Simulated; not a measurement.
# SbPd3, r2SCAN: a self-consistent calculation at fixed positions

Program: an electronic-structure code (development build), plane waves with its own PAW datasets. The cell is a known structure type with other elements put in, at an estimated volume. It was generated, and needn't be a real material.

## Input

Lengths are in Å, energies in eV and positions fractional. Keys for the starting density, mixing and convergence are left out.

```yaml
crystal:
  lattice:
    - [2.816949, 0.0, 0.0]
    - [0.0, 4.922595, 0.0]
    - [0.0, 0.0, 4.541035]
  atoms:
    - { symbol: Sb, position: [0.0, 0.0, 0.0] }
    - { symbol: Pd, position: [0.5, 0.5, 0.0] }
    - { symbol: Pd, position: [0.0, 0.65, 0.5] }
    - { symbol: Pd, position: [0.5, 0.17, 0.5] }
kpoints:
  mp_grid: { grid: [6, 4, 4], shift: [0.0, 0.0, 0.0] }
magnetization:
  spin_polarized: false
scf:
  occupations: { method: fermi_dirac, width: 0.0688 }
  lower_state_search: "off"
hamiltonian:
  pseudopotentials: { kind: paw }
  xc: r2scan
basis:
  ecutwfc: 500
```

## Result

- Free energy: -27457.1767 eV per cell, -6864.2942 eV per atom (its zero depends on the PAW datasets)
- Energy extrapolated to zero smearing: -27457.1616 eV per cell
- Valence electrons: 69
- k-points at the start of the run: 36
- Spin: not polarised

Electrons near each atom are the smooth valence density's integral over a sphere (radii in Å: Sb 1.40, Pd 1.40). The spheres may overlap, only waves up to 11 Å⁻¹ are summed, and the values aren't ionic charges.

| Atom | Electrons |
|---|---|
| Sb 1 | 13.27 |
| Pd 2 | 17.47 |
| Pd 3 | 17.40 |
| Pd 4 | 17.46 |

Long-wave Fourier components of the smooth valence density, as its integral over the cell times exp(-iG·r), in electrons:

| h k l | d, Å | Re | Im |
|---|---|---|---|
| 0 1 0 | 4.923 | -4.91 | -1.00 |
| 0 0 1 | 4.541 | -3.29 | 0.00 |
| 0 1 1 | 3.338 | -1.70 | 0.83 |
| 0 1 -1 | 3.338 | -1.70 | 0.83 |
| 1 0 0 | 2.817 | -2.73 | 0.00 |
| 0 2 0 | 2.461 | 8.86 | -17.4 |
| 1 1 0 | 2.445 | 6.65 | 16.2 |
| 1 -1 0 | 2.445 | 6.65 | -16.2 |
| 1 0 1 | 2.394 | -2.26 | 0.00 |
| 1 0 -1 | 2.394 | -2.26 | 0.00 |
| 0 0 2 | 2.271 | 33.3 | 0.00 |
| 0 2 1 | 2.164 | 21.7 | 14.9 |
| 0 2 -1 | 2.164 | 21.7 | 14.9 |
| 1 1 1 | 2.153 | 23.4 | -13.9 |

This state isn't known to be the ground state.
